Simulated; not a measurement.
# CrO2H, ωPBEh: a self-consistent calculation at fixed positions

Program: an electronic-structure code (development build), plane waves with its own PAW datasets. The cell is strained, with displaced atoms. It was generated, and needn't be a real material.

## Input

Lengths are in Å, energies in eV and positions fractional. Keys for the starting density, mixing and convergence are left out.

```yaml
crystal:
  lattice:
    - [2.972399, -0.060844, 0.038394]
    - [-1.538892, 2.543217, 0.012209]
    - [0.092922, -1.620606, 4.420749]
  atoms:
    - { symbol: Cr, position: [0.99653, 0.982277, 0.007996], spin: 3.0 }
    - { symbol: O, position: [0.549633, 0.177242, 0.805762], spin: 0.0 }
    - { symbol: O, position: [0.454983, 0.868209, 0.245988], spin: 0.0 }
    - { symbol: H, position: [0.483948, 0.964375, 0.460492], spin: 0.0 }
kpoints:
  mp_grid: { grid: [4, 5, 2], shift: [0, 0, 0] }
magnetization:
  spin_polarized: true
scf:
  occupations: { method: fermi_dirac }
hamiltonian:
  pseudopotentials: { kind: paw }
  xc: wpbeh
basis:
  ecutwfc: 420
```

## Result

The hybrid ran on the mesh above. Its free energy and density were then corrected to a 7×7×4 mesh, by adding the change that a PBE run showed between the two meshes.

- Free energy: -4530.2542 eV per cell, -1132.5635 eV per atom (its zero depends on the PAW datasets)
- Valence electrons: 27
- k-points at the start of the run: 22
- Spin: collinear
- Total spin moment of the cell: about 3.0 μB

Electrons near each atom are the smooth valence density's integral over a sphere (radii in Å: Cr 1.40, O 0.95, H 0.66). The spheres may overlap, only waves up to 11 Å⁻¹ are summed, and the values aren't ionic charges. The spin moments are the program's own, from other spheres that don't overlap.

| Atom | Electrons | Spin moment, μB |
|---|---|---|
| Cr 1 | 14.57 | 2.25 |
| O 2 | 5.88 | 0.03 |
| O 3 | 6.03 | 0.01 |
| H 4 | 1.11 | 0.00 |

Long-wave Fourier components of the smooth valence density, as the integral over the cell of the density times exp(-iG·r), in electrons:

| h k l | d, Å | Re | Im |
|---|---|---|---|
| 0 0 1 | 4.439 | 12.5 | -1.03 |
| 1 -1 0 | 2.551 | 1.58 | -1.52 |
| 1 0 0 | 2.483 | 0.17 | 0.26 |
| 0 1 -1 | 2.456 | 2.04 | 1.20 |
| 1 -1 1 | 2.434 | 11.9 | -1.19 |
| 0 1 0 | 2.369 | 12.3 | 0.34 |
| 1 0 -1 | 2.322 | 8.80 | 0.62 |
| 0 0 2 | 2.220 | 1.44 | 1.51 |
| 1 -1 -1 | 2.041 | 2.49 | -1.82 |
| 1 0 1 | 2.039 | 4.23 | 0.48 |
| 0 1 -2 | 1.980 | 1.79 | 0.35 |
| 1 -1 2 | 1.872 | 11.0 | -2.37 |
| 0 1 1 | 1.851 | 10.6 | -1.32 |
| 1 0 -2 | 1.796 | 10.5 | 2.45 |

This state isn't known to be the ground state. The atoms' spin moments are those before the correction to the finer mesh. A hybrid can settle in a wrong state on a partly filled d or f shell, so these values are doubtful.
